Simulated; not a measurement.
# Pb2Ti2O6, PBE +U: a self-consistent calculation at fixed positions

Program: an electronic-structure code (development build), plane waves with its own PAW datasets. The cell matches entry 2107526 of the Crystallography Open Database, at 1.030 times its volume per atom.

## Input

Lengths are in Å, energies in eV and positions fractional. Keys for the starting density, mixing and convergence are left out.

```yaml
crystal:
  lattice:
    - [3.98288989, 3.98288989, 0.0]
    - [0.0, 3.98288989, 4.08045479]
    - [3.98288989, 0.0, 4.08045479]
  atoms:
    - { symbol: Pb, position: [0.0, 0.0, 0.0] }
    - { symbol: Pb, position: [0.5, 0.5, 0.5] }
    - { symbol: Ti, position: [0.2375, 0.2625, 0.2625] }
    - { symbol: Ti, position: [0.7375, 0.7625, 0.7625] }
    - { symbol: O, position: [0.464, 0.036, 0.036] }
    - { symbol: O, position: [0.964, 0.536, 0.536] }
    - { symbol: O, position: [0.464, 0.536, 0.036] }
    - { symbol: O, position: [0.964, 0.036, 0.536] }
    - { symbol: O, position: [0.464, 0.036, 0.536] }
    - { symbol: O, position: [0.964, 0.536, 0.036] }
kpoints:
  mp_grid: { grid: [4, 4, 4], shift: [0.0, 0.0, 0.0] }
magnetization:
  spin_polarized: true
scf:
  occupations: { method: fermi_dirac, width: 0.0221 }
hamiltonian:
  pseudopotentials: { kind: paw }
  xc: pbe
  hubbard:
    projectors: all-electron-ortho-atomic
    sites: [{ species: Ti, l: d, u_eff: 3.13 }]
basis:
  ecutwfc: 420
```

## Result

- Free energy: -32219.4470 eV per cell, -3221.9447 eV per atom (its zero depends on the PAW datasets)
- Energy extrapolated to zero smearing: -32219.4470 eV per cell
- Valence electrons: 88
- k-points at the start of the run: 13
- Spin: collinear, with every site's spin moment under 0.01 μB

Electrons near each atom are the smooth valence density's integral over a sphere (radii in Å: Pb 1.40, Ti 1.40, O 0.95). The spheres may overlap, only waves up to 11 Å⁻¹ are summed, and the values aren't ionic charges.

| Atom | Electrons |
|---|---|
| Pb 1 | 11.78 |
| Pb 2 | 11.78 |
| Ti 3 | 11.67 |
| Ti 4 | 11.67 |
| O 5 | 5.68 |
| O 6 | 5.68 |
| O 7 | 5.69 |
| O 8 | 5.69 |
| O 9 | 5.69 |
| O 10 | 5.69 |

Long-wave Fourier components of the smooth valence density, as its integral over the cell times exp(-iG·r), in electrons:

| h k l | d, Å | Re | Im |
|---|---|---|---|
| 0 1 1 | 4.080 | -7.39 | 7.17 |
| 1 0 1 | 3.983 | -8.60 | 0.00 |
| 1 1 0 | 3.983 | -8.60 | 0.00 |
| 1 0 -1 | 2.850 | 19.7 | -1.70 |
| 1 1 2 | 2.850 | 19.7 | 1.70 |
| 1 2 1 | 2.850 | 19.7 | 1.70 |
| 1 -1 0 | 2.850 | 19.7 | -1.70 |
| 2 1 1 | 2.816 | 18.7 | 0.00 |
| 0 1 -1 | 2.816 | 18.7 | 0.00 |
| 0 0 2 | 2.318 | 19.4 | -7.87 |
| 0 2 0 | 2.318 | 19.4 | -7.87 |
| 2 0 0 | 2.318 | 19.4 | 7.87 |
| 2 2 2 | 2.318 | 19.4 | -7.87 |
| 0 2 2 | 2.040 | 29.7 | -17.8 |

This state isn't known to be the ground state.
